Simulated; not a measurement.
# ScRh, a composed functional: a self-consistent calculation at fixed positions

Program: an electronic-structure code (development build), plane waves with its own PAW datasets. The cell matches entry 2310892 of the Crystallography Open Database, at 0.963 times its volume per atom.

## Input

Lengths are in Å, energies in eV and positions fractional. Keys for the starting density, mixing and convergence are left out.

```yaml
crystal:
  lattice:
    - [3.16444565, 0.0, 0.0]
    - [0.0, 3.16444565, 0.0]
    - [0.0, 0.0, 3.16444565]
  atoms:
    - { symbol: Sc, position: [0.5, 0.5, 0.5] }
    - { symbol: Rh, position: [0.0, 0.0, 0.0] }
kpoints:
  mp_grid: { grid: [6, 6, 6], shift: [0.0, 0.0, 0.0] }
magnetization:
  spin_polarized: false
scf:
  occupations: { method: fermi_dirac, width: 0.0107 }
  lower_state_search: "off"
hamiltonian:
  pseudopotentials: { kind: paw }
  xc: { exchange: pbe, correlation: lyp }
basis:
  ecutwfc: 420
```

## Result

- Free energy: -8538.6132 eV per cell, -4269.3066 eV per atom (its zero depends on the PAW datasets)
- Energy extrapolated to zero smearing: -8538.6130 eV per cell
- Valence electrons: 28
- k-points at the start of the run: 20
- Spin: not polarised

Electrons near each atom are the smooth valence density's integral over a sphere (radii in Å: Sc 1.40, Rh 1.40). The spheres may overlap, only waves up to 11 Å⁻¹ are summed, and the values aren't ionic charges.

| Atom | Electrons |
|---|---|
| Sc 1 | 9.88 |
| Rh 2 | 16.40 |

Long-wave Fourier components of the smooth valence density, as its integral over the cell times exp(-iG·r), in electrons:

| h k l | d, Å | Re | Im |
|---|---|---|---|
| 0 0 1 | 3.164 | 4.58 | 0.00 |
| 0 1 0 | 3.164 | 4.58 | 0.00 |
| 1 0 0 | 3.164 | 4.58 | 0.00 |
| 0 1 1 | 2.238 | 12.5 | 0.00 |
| 0 1 -1 | 2.238 | 12.5 | 0.00 |
| 1 0 1 | 2.238 | 12.5 | 0.00 |
| 1 0 -1 | 2.238 | 12.5 | 0.00 |
| 1 1 0 | 2.238 | 12.5 | 0.00 |
| 1 -1 0 | 2.238 | 12.5 | 0.00 |
| 1 1 1 | 1.827 | 2.10 | 0.00 |
| 1 1 -1 | 1.827 | 2.10 | 0.00 |
| 1 -1 1 | 1.827 | 2.10 | 0.00 |
| 1 -1 -1 | 1.827 | 2.10 | 0.00 |
| 0 0 2 | 1.582 | 6.93 | 0.00 |

This state isn't known to be the ground state.
